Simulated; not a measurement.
# Au3PdSe8Na4, r2SCAN: a self-consistent calculation at fixed positions

Program: an electronic-structure code (development build), plane waves with its own PAW datasets. The cell is a crystal's, with a point defect. It was generated, and needn't be a real material.

## Input

Lengths are in Å, energies in eV and positions fractional. Keys for the starting density, mixing and convergence are left out.

```yaml
crystal:
  lattice:
    - [7.070046, -0.006339, -0.006096]
    - [-0.007593, 8.41943, -0.071095]
    - [-1.791989, -0.05348, 6.385613]
  atoms:
    - { symbol: Au, position: [0.212566, 0.652447, 0.038451] }
    - { symbol: Au, position: [0.808046, 0.137035, 0.448862] }
    - { symbol: Au, position: [0.765912, 0.378848, 0.985033] }
    - { symbol: Pd, position: [0.237496, 0.852166, 0.521807] }
    - { symbol: Se, position: [0.420938, 0.841025, 0.244101] }
    - { symbol: Se, position: [0.586895, 0.321906, 0.265998] }
    - { symbol: Se, position: [0.563753, 0.172953, 0.749202] }
    - { symbol: Se, position: [0.423863, 0.673638, 0.736029] }
    - { symbol: Na, position: [0.272829, 0.355564, 0.444383] }
    - { symbol: Na, position: [0.700191, 0.86324, 0.981649] }
    - { symbol: Na, position: [0.72015, 0.652455, 0.500709] }
    - { symbol: Na, position: [0.247351, 0.129073, 0.922894] }
    - { symbol: Se, position: [0.014058, 0.601318, 0.273508] }
    - { symbol: Se, position: [0.003194, 0.028352, 0.307019] }
    - { symbol: Se, position: [0.032678, 0.403317, 0.83104] }
    - { symbol: Se, position: [0.031103, 0.914082, 0.763974] }
kpoints:
  mp_grid: { grid: [3, 2, 3], shift: [0.5, 0.5, 0.0] }
magnetization:
  spin_polarized: false
scf:
  occupations: { method: fermi_dirac }
  lower_state_search: "off"
hamiltonian:
  pseudopotentials: { kind: paw }
  xc: r2scan
total_charge: -2
basis:
  ecutwfc: 500
```

## Result

- Free energy: -96245.0987 eV per cell, -6015.3187 eV per atom (its zero depends on the PAW datasets)
- Energy extrapolated to zero smearing: -96245.0016 eV per cell
- Valence electrons: 241
- k-points at the start of the run: 9
- Spin: not polarised

Electrons near each atom are the smooth valence density's integral over a sphere (radii in Å: Au 1.40, Pd 1.40, Se 1.40, Na 1.40). The spheres may overlap, only waves up to 11 Å⁻¹ are summed, and the values aren't ionic charges.

| Atom | Electrons |
|---|---|
| Au 1 | 18.02 |
| Au 2 | 18.30 |
| Au 3 | 17.95 |
| Pd 4 | 17.62 |
| Se 5 | 15.27 |
| Se 6 | 15.26 |
| Se 7 | 15.09 |
| Se 8 | 15.25 |
| Na 9 | 8.27 |
| Na 10 | 8.32 |
| Na 11 | 8.26 |
| Na 12 | 8.48 |
| Se 13 | 15.11 |
| Se 14 | 15.76 |
| Se 15 | 15.17 |
| Se 16 | 15.11 |

Long-wave Fourier components of the smooth valence density, as its integral over the cell times exp(-iG·r), in electrons:

| h k l | d, Å | Re | Im |
|---|---|---|---|
| 0 1 0 | 8.418 | 4.88 | 7.46 |
| 1 0 0 | 6.805 | 14.0 | -8.28 |
| 0 0 1 | 6.383 | -0.46 | -4.29 |
| 1 0 -1 | 5.451 | -5.37 | 4.71 |
| 1 -1 0 | 5.309 | -44.2 | -4.95 |
| 1 1 0 | 5.276 | 49.3 | -0.61 |
| 0 1 -1 | 5.129 | -29.9 | -4.32 |
| 0 1 1 | 5.045 | -22.9 | 0.87 |
| 1 1 -1 | 4.596 | -23.7 | 4.21 |
| 1 -1 -1 | 4.556 | -13.0 | -8.56 |
| 0 2 0 | 4.209 | -17.8 | 7.54 |
| 1 0 1 | 4.130 | 7.96 | -3.99 |
| 1 -1 1 | 3.730 | -21.7 | 5.71 |
| 1 1 1 | 3.687 | -12.3 | -8.65 |

This state isn't known to be the ground state.
